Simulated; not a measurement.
# Na5SCoH2, a composed functional: a self-consistent calculation at fixed positions

Program: an electronic-structure code (development build), plane waves with its own PAW datasets. The cell is a known structure type with other elements put in, at an estimated volume. It was generated, and needn't be a real material.

## Input

Lengths are in Å, energies in eV and positions fractional. Keys for the starting density, mixing and convergence are left out.

```yaml
crystal:
  lattice:
    - [4.621858, 0.0, 0.0]
    - [0.0, 4.621858, 0.0]
    - [0.0, 0.0, 8.097827]
  atoms:
    - { symbol: Na, position: [0.0, 0.0, 0.5] }
    - { symbol: S, position: [0.5, 0.5, 0.5] }
    - { symbol: Na, position: [0.0, 0.5, 0.2558] }
    - { symbol: Na, position: [0.5, 0.0, 0.2558] }
    - { symbol: Na, position: [0.0, 0.5, 0.7442] }
    - { symbol: Na, position: [0.5, 0.0, 0.7442] }
    - { symbol: Co, position: [0.0, 0.0, 0.0] }
    - { symbol: H, position: [0.0, 0.0, 0.2187] }
    - { symbol: H, position: [0.0, 0.0, 0.7813] }
kpoints:
  mp_grid: { grid: [4, 4, 3], shift: [0.0, 0.0, 0.5] }
magnetization:
  spin_polarized: false
scf:
  occupations: { method: cold, width: 0.0712 }
  lower_state_search: "off"
hamiltonian:
  pseudopotentials: { kind: paw }
  xc: { exchange: r2scan, correlation: pbe }
basis:
  ecutwfc: 500
```

## Result

- Free energy: -13513.0785 eV per cell, -1501.4532 eV per atom (its zero depends on the PAW datasets)
- Energy extrapolated to zero smearing: -13513.0762 eV per cell
- Valence electrons: 70
- k-points at the start of the run: 12
- Spin: not polarised

Electrons near each atom are the smooth valence density's integral over a sphere (radii in Å: Na 1.40, S 1.32, Co 1.39, H 0.66). The spheres may overlap, only waves up to 11 Å⁻¹ are summed, and the values aren't ionic charges.

| Atom | Electrons |
|---|---|
| Na 1 | 8.24 |
| S 2 | 5.28 |
| Na 3 | 8.27 |
| Na 4 | 8.27 |
| Na 5 | 8.27 |
| Na 6 | 8.27 |
| Co 7 | 16.26 |
| H 8 | 0.67 |
| H 9 | 0.67 |

Long-wave Fourier components of the smooth valence density, as its integral over the cell times exp(-iG·r), in electrons:

| h k l | d, Å | Re | Im |
|---|---|---|---|
| 0 0 1 | 8.098 | 1.78 | 0.00 |
| 0 1 0 | 4.622 | 19.8 | 0.00 |
| 1 0 0 | 4.622 | 19.8 | 0.00 |
| 0 0 2 | 4.049 | -5.21 | 0.00 |
| 0 1 1 | 4.014 | 11.2 | 0.00 |
| 0 1 -1 | 4.014 | 11.2 | 0.00 |
| 1 0 1 | 4.014 | 11.2 | 0.00 |
| 1 0 -1 | 4.014 | 11.2 | 0.00 |
| 1 1 0 | 3.268 | -2.82 | 0.00 |
| 1 -1 0 | 3.268 | -2.82 | 0.00 |
| 0 1 2 | 3.046 | 15.1 | 0.00 |
| 0 1 -2 | 3.046 | 15.1 | 0.00 |
| 1 0 2 | 3.046 | 15.1 | 0.00 |
| 1 0 -2 | 3.046 | 15.1 | 0.00 |

This state isn't known to be the ground state.
